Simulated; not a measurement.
# Pb2Mn2Rh4, a composed functional: a self-consistent calculation at fixed positions

Program: an electronic-structure code (development build), plane waves with its own PAW datasets. The cell is strained, with displaced atoms. It was generated, and needn't be a real material.

## Input

Lengths are in Å, energies in eV and positions fractional. Keys for the starting density, mixing and convergence are left out.

```yaml
crystal:
  lattice:
    - [-3.250724, 6.531113, 3.215372]
    - [3.261182, -0.007979, 3.241789]
    - [3.257011, 3.270604, -0.003808]
  atoms:
    - { symbol: Pb, position: [0.246778, 0.808524, 0.470035] }
    - { symbol: Pb, position: [0.757671, 0.25407, 0.49523] }
    - { symbol: Mn, position: [0.009868, 0.986201, 0.003172] }
    - { symbol: Mn, position: [0.495351, 0.52586, 0.976187] }
    - { symbol: Rh, position: [0.126961, 0.384492, 0.254506] }
    - { symbol: Rh, position: [0.614931, 0.844219, 0.274724] }
    - { symbol: Rh, position: [0.379456, 0.114482, 0.782198] }
    - { symbol: Rh, position: [0.886152, 0.603272, 0.808332] }
kpoints:
  mp_grid: { grid: [3, 5, 5], shift: [0.0, 0.5, 0.5] }
magnetization:
  spin_polarized: false
scf:
  occupations: { method: methfessel_paxton, width: 0.2849 }
  lower_state_search: "off"
hamiltonian:
  pseudopotentials: { kind: paw }
  xc: { exchange: r2scan, correlation: pbe }
basis:
  ecutwfc: 500
```

## Result

- Free energy: -57298.9400 eV per cell, -7162.3675 eV per atom (its zero depends on the PAW datasets)
- Energy extrapolated to zero smearing: -57298.9532 eV per cell
- Valence electrons: 126
- k-points at the start of the run: 38
- Spin: not polarised

Electrons near each atom are the smooth valence density's integral over a sphere (radii in Å: Pb 1.40, Mn 1.40, Rh 1.40). The spheres may overlap, only waves up to 11 Å⁻¹ are summed, and the values aren't ionic charges.

| Atom | Electrons |
|---|---|
| Pb 1 | 12.22 |
| Pb 2 | 12.15 |
| Mn 3 | 14.20 |
| Mn 4 | 14.20 |
| Rh 5 | 16.25 |
| Rh 6 | 16.16 |
| Rh 7 | 16.23 |
| Rh 8 | 16.23 |

Long-wave Fourier components of the smooth valence density, as its integral over the cell times exp(-iG·r), in electrons:

| h k l | d, Å | Re | Im |
|---|---|---|---|
| 1 0 0 | 7.495 | 0.46 | -2.64 |
| 1 0 1 | 3.944 | 0.86 | -2.65 |
| 0 1 1 | 3.928 | -1.26 | 3.23 |
| 0 1 0 | 3.918 | 0.23 | 3.79 |
| 1 -1 0 | 3.768 | 2.70 | -2.53 |
| 0 0 1 | 3.761 | 9.92 | -1.39 |
| 1 1 1 | 3.755 | -0.59 | 2.71 |
| 2 0 0 | 3.747 | 8.82 | -0.30 |
| 2 0 1 | 3.270 | -6.57 | 11.5 |
| 1 -1 -1 | 3.256 | -7.85 | -4.02 |
| 1 1 0 | 3.237 | -7.96 | -7.85 |
| 2 -1 0 | 2.997 | -5.61 | -5.19 |
| 2 1 1 | 2.980 | 0.82 | -4.07 |
| 1 0 -1 | 2.979 | 3.12 | 0.48 |

This state isn't known to be the ground state.
